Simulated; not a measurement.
# Ba3Si2Ge2, LDA with spin-orbit coupling: a self-consistent calculation at fixed positions

Program: an electronic-structure code (development build), plane waves with its own PAW datasets. The cell is a known structure type with other elements put in, then strained and with its atoms displaced. It was generated, and needn't be a real material.

## Input

Lengths are in Å, energies in eV and positions fractional. Keys for the starting density, mixing and convergence are left out.

```yaml
crystal:
  lattice:
    - [-0.165999, -0.012402, 5.078072]
    - [4.275073, 0.050636, -0.137347]
    - [2.338393, 10.151225, -2.631593]
  atoms:
    - { symbol: Ba, position: [0.981153, 0.44349, 0.012771] }
    - { symbol: Si, position: [0.361626, 0.600544, 0.756317] }
    - { symbol: Si, position: [0.698261, 0.340234, 0.278613] }
    - { symbol: Ge, position: [0.480932, 0.976072, 0.905637] }
    - { symbol: Ge, position: [0.564977, 0.89012, 0.113723] }
    - { symbol: Ba, position: [0.217029, 0.828611, 0.389845] }
    - { symbol: Ba, position: [0.787141, 0.143022, 0.670534] }
kpoints:
  mp_grid: { grid: [4, 4, 2], shift: [0.5, 0.0, 0.5] }
magnetization:
  noncollinear: true
  spin_orbit: true
scf:
  occupations: { method: fermi_dirac }
hamiltonian:
  pseudopotentials: { kind: paw_fr }
  xc: lda
basis:
  ecutwfc: 420
```

## Result

- Free energy: -27003.4575 eV per cell, -3857.6368 eV per atom (its zero depends on the PAW datasets)
- Energy extrapolated to zero smearing: -27003.3676 eV per cell
- Valence electrons: 66
- k-points at the start of the run: 16
- Spin: spinor wavefunctions, with every site's spin moment under 0.01 μB

Electrons near each atom are the smooth valence density's integral over a sphere (radii in Å: Ba 1.40, Si 1.40, Ge 1.40). The spheres may overlap, only waves up to 11 Å⁻¹ are summed, and the values aren't ionic charges.

| Atom | Electrons |
|---|---|
| Ba 1 | 7.40 |
| Si 2 | 3.09 |
| Si 3 | 3.00 |
| Ge 4 | 13.30 |
| Ge 5 | 13.19 |
| Ba 6 | 7.35 |
| Ba 7 | 7.40 |

Long-wave Fourier components of the smooth valence density, as its integral over the cell times exp(-iG·r), in electrons:

| h k l | d, Å | Re | Im |
|---|---|---|---|
| 0 0 1 | 10.117 | 18.7 | 0.18 |
| 0 0 2 | 5.059 | 5.09 | 0.27 |
| 1 0 -1 | 4.922 | -12.4 | 4.84 |
| 1 0 0 | 4.914 | -16.2 | 4.54 |
| 0 1 1 | 4.195 | 14.7 | 5.38 |
| 0 1 0 | 4.156 | 17.9 | 7.00 |
| 1 0 -2 | 4.060 | -13.5 | -1.96 |
| 1 0 1 | 4.046 | -13.8 | 3.77 |
| 0 1 2 | 3.645 | 0.48 | 4.66 |
| 0 1 -1 | 3.569 | 1.22 | 2.35 |
| 1 -1 -1 | 3.374 | -11.1 | 10.5 |
| 0 0 3 | 3.373 | 3.19 | -3.77 |
| 1 -1 -2 | 3.221 | -20.8 | 5.19 |
| 1 -1 0 | 3.181 | -24.3 | 11.0 |

This state isn't known to be the ground state.
